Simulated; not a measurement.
# Pb2CaP2, PBE: a self-consistent calculation at fixed positions

Program: an electronic-structure code (development build), plane waves with its own PAW datasets. The cell is a known structure type with other elements put in, then strained and with its atoms displaced. It was generated, and needn't be a real material.

## Input

Lengths are in Å, energies in eV and positions fractional. Keys for the starting density, mixing and convergence are left out.

```yaml
crystal:
  lattice:
    - [2.236017, 3.869569, -0.009004]
    - [-2.23282, 3.867723, -0.001214]
    - [-0.012806, -0.009698, 7.342543]
  atoms:
    - { symbol: Pb, position: [0.322915, 0.41252, 0.648808] }
    - { symbol: Pb, position: [0.692264, 0.600157, 0.339413] }
    - { symbol: Ca, position: [0.964356, 0.002101, 0.994773] }
    - { symbol: P, position: [0.371673, 0.296236, 0.21193] }
    - { symbol: P, position: [0.610824, 0.743383, 0.767386] }
kpoints:
  mp_grid: { grid: [5, 5, 3], shift: [0.0, 0.0, 0.5] }
magnetization:
  spin_polarized: false
scf:
  occupations: { method: fermi_dirac }
  lower_state_search: "off"
hamiltonian:
  pseudopotentials: { kind: paw }
  xc: pbe
basis:
  ecutwfc: 420
```

## Result

- Free energy: -27141.6230 eV per cell, -5428.3246 eV per atom (its zero depends on the PAW datasets)
- Energy extrapolated to zero smearing: -27141.5935 eV per cell
- Valence electrons: 48
- k-points at the start of the run: 38
- Spin: not polarised

Electrons near each atom are the smooth valence density's integral over a sphere (radii in Å: Pb 1.40, Ca 1.40, P 1.39). The spheres may overlap, only waves up to 11 Å⁻¹ are summed, and the values aren't ionic charges.

| Atom | Electrons |
|---|---|
| Pb 1 | 12.10 |
| Pb 2 | 12.08 |
| Ca 3 | 8.46 |
| P 4 | 4.48 |
| P 5 | 4.50 |

Long-wave Fourier components of the smooth valence density, as its integral over the cell times exp(-iG·r), in electrons:

| h k l | d, Å | Re | Im |
|---|---|---|---|
| 0 0 1 | 7.343 | -3.64 | -0.12 |
| 1 0 0 | 3.871 | -5.00 | 1.62 |
| 1 1 0 | 3.869 | 0.09 | 1.94 |
| 0 1 0 | 3.868 | -9.68 | 0.66 |
| 0 0 2 | 3.671 | -4.76 | -0.69 |
| 1 0 -1 | 3.430 | -0.38 | 1.91 |
| 1 1 -1 | 3.426 | 17.2 | -0.22 |
| 0 1 1 | 3.425 | 17.2 | 0.35 |
| 0 1 -1 | 3.420 | 10.8 | -1.15 |
| 1 1 1 | 3.419 | -2.53 | 2.09 |
| 1 0 1 | 3.418 | 18.9 | 0.98 |
| 1 0 -2 | 2.670 | 20.4 | -1.00 |
| 1 1 -2 | 2.667 | -5.47 | 2.43 |
| 0 1 2 | 2.665 | 1.65 | 0.16 |

This state isn't known to be the ground state.
